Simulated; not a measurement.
# Li4Br4Ag4S4, PBE: a self-consistent calculation at fixed positions

Program: an electronic-structure code (development build), plane waves with its own PAW datasets. The cell is a known structure type with other elements put in, then strained and with its atoms displaced. It was generated, and needn't be a real material.

## Input

Lengths are in Å, energies in eV and positions fractional. Keys for the starting density, mixing and convergence are left out.

```yaml
crystal:
  lattice:
    - [8.906307, -0.14051, -0.060412]
    - [-0.067881, 4.483868, -0.01138]
    - [-0.059021, -0.023014, 9.041902]
  atoms:
    - { symbol: Li, position: [0.258909, 0.503786, 0.786751] }
    - { symbol: Li, position: [0.761929, 0.471303, 0.227841] }
    - { symbol: Br, position: [0.261194, 0.961105, 0.986002] }
    - { symbol: Br, position: [0.730102, 0.990601, 0.017912] }
    - { symbol: Br, position: [0.254002, 0.987044, 0.488258] }
    - { symbol: Br, position: [0.721784, 0.980964, 0.539521] }
    - { symbol: Ag, position: [0.071626, 0.961881, 0.200164] }
    - { symbol: Ag, position: [0.439828, 0.012277, 0.183514] }
    - { symbol: Ag, position: [0.608418, 0.977779, 0.777176] }
    - { symbol: Ag, position: [0.917294, 0.059684, 0.776005] }
    - { symbol: S, position: [0.002701, 0.479556, 0.750977] }
    - { symbol: S, position: [0.497426, 0.547985, 0.744197] }
    - { symbol: S, position: [0.50933, 0.445263, 0.276472] }
    - { symbol: S, position: [0.993699, 0.510204, 0.260144] }
    - { symbol: Li, position: [0.99385, 0.508875, 0.485121] }
    - { symbol: Li, position: [0.500283, 0.46911, 0.507478] }
kpoints:
  mp_grid: { grid: [2, 4, 2], shift: [0.5, 0.0, 0.5] }
magnetization:
  spin_polarized: false
scf:
  occupations: { method: fermi_dirac }
  lower_state_search: "off"
hamiltonian:
  pseudopotentials: { kind: paw }
  xc: pbe
basis:
  ecutwfc: 420
```

## Result

- Free energy: -45925.7546 eV per cell, -2870.3597 eV per atom (its zero depends on the PAW datasets)
- Energy extrapolated to zero smearing: -45925.5105 eV per cell
- Valence electrons: 140
- k-points at the start of the run: 8
- Spin: not polarised

Electrons near each atom are the smooth valence density's integral over a sphere (radii in Å: Li 1.40, Br 1.40, Ag 1.40, S 1.32). The spheres may overlap, only waves up to 11 Å⁻¹ are summed, and the values aren't ionic charges.

| Atom | Electrons |
|---|---|
| Li 1 | 2.92 |
| Li 2 | 3.06 |
| Br 3 | 6.18 |
| Br 4 | 6.12 |
| Br 5 | 5.97 |
| Br 6 | 6.14 |
| Ag 7 | 18.12 |
| Ag 8 | 18.20 |
| Ag 9 | 18.38 |
| Ag 10 | 18.33 |
| S 11 | 5.64 |
| S 12 | 5.49 |
| S 13 | 5.45 |
| S 14 | 5.54 |
| Li 15 | 3.02 |
| Li 16 | 3.18 |

Long-wave Fourier components of the smooth valence density, as its integral over the cell times exp(-iG·r), in electrons:

| h k l | d, Å | Re | Im |
|---|---|---|---|
| 0 0 1 | 9.041 | 13.1 | 2.72 |
| 1 0 0 | 8.903 | -1.32 | 6.04 |
| 1 0 -1 | 6.386 | 26.1 | -2.22 |
| 1 0 1 | 6.301 | -27.6 | -1.23 |
| 0 0 2 | 4.521 | -50.7 | -9.98 |
| 0 1 0 | 4.482 | 53.4 | 0.21 |
| 2 0 0 | 4.451 | 30.6 | -4.61 |
| 1 -1 0 | 4.054 | -6.00 | 5.89 |
| 1 0 -2 | 4.053 | 2.66 | -11.0 |
| 0 1 -1 | 4.024 | 16.1 | -0.61 |
| 2 0 -1 | 4.015 | 2.77 | 9.74 |
| 1 0 2 | 4.009 | -12.4 | -4.69 |
| 0 1 1 | 4.007 | 22.9 | 2.44 |
| 2 0 1 | 3.972 | 2.93 | -7.80 |

This state isn't known to be the ground state.
